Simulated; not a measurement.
# Mo2S4, a composed functional: a self-consistent calculation at fixed positions

Program: an electronic-structure code (development build), plane waves with its own PAW datasets. The cell matches entry 1531960 of the Crystallography Open Database, at 0.984 times its volume per atom.

## Input

Lengths are in Å, energies in eV and positions fractional. Keys for the starting density, mixing and convergence are left out.

```yaml
crystal:
  lattice:
    - [3.15178112, 0.0, 0.0]
    - [-1.57589056, 2.72951804, 0.0]
    - [0.0, 0.0, 12.25703708]
  atoms:
    - { symbol: Mo, position: [0.3333, 0.6667, 0.25] }
    - { symbol: Mo, position: [0.6666, 0.3333, 0.75] }
    - { symbol: S, position: [0.3333, 0.6667, 0.623] }
    - { symbol: S, position: [0.6666, 0.3333, 0.123] }
    - { symbol: S, position: [0.3333, 0.6667, 0.877] }
    - { symbol: S, position: [0.6667, 0.3334, 0.377] }
kpoints:
  mp_grid: { grid: [7, 7, 2], shift: [0.0, 0.0, 0.0] }
magnetization:
  spin_polarized: false
scf:
  occupations: { method: cold, width: 0.0613 }
  lower_state_search: "off"
hamiltonian:
  pseudopotentials: { kind: paw }
  xc:
    exchange: { pbe: { weight: 1.0, kappa: 0.614, mu: 0.1982 } }
    correlation: pbe
basis:
  ecutwfc: 420
```

## Result

- Free energy: -13467.0032 eV per cell, -2244.5005 eV per atom (its zero depends on the PAW datasets)
- Energy extrapolated to zero smearing: -13467.0032 eV per cell
- Valence electrons: 52
- k-points at the start of the run: 50
- Spin: not polarised

Electrons near each atom are the smooth valence density's integral over a sphere (radii in Å: Mo 1.40, S 1.32). The spheres may overlap, only waves up to 11 Å⁻¹ are summed, and the values aren't ionic charges.

| Atom | Electrons |
|---|---|
| Mo 1 | 12.99 |
| Mo 2 | 12.99 |
| S 3 | 5.49 |
| S 4 | 5.49 |
| S 5 | 5.49 |
| S 6 | 5.49 |

Long-wave Fourier components of the smooth valence density, as its integral over the cell times exp(-iG·r), in electrons:

| h k l | d, Å | Re | Im |
|---|---|---|---|
| 0 0 2 | 6.128 | -23.2 | 0.00 |
| 0 0 4 | 3.064 | 5.04 | 0.00 |
| 1 0 0 | 2.729 | -11.3 | 0.00 |
| 1 -1 0 | 2.729 | -11.3 | 0.00 |
| 0 1 0 | 2.729 | -11.3 | 0.00 |
| 1 0 1 | 2.664 | -6.61 | 0.00 |
| 1 0 -1 | 2.664 | 6.61 | 0.00 |
| 1 -1 1 | 2.664 | 6.61 | 0.00 |
| 1 -1 -1 | 2.664 | -6.61 | 0.00 |
| 0 1 1 | 2.664 | 6.62 | 0.00 |
| 0 1 -1 | 2.664 | -6.62 | 0.00 |
| 1 0 2 | 2.493 | 6.05 | 0.00 |
| 1 0 -2 | 2.493 | 6.05 | 0.00 |
| 1 -1 2 | 2.493 | 6.05 | 0.00 |

This state isn't known to be the ground state.
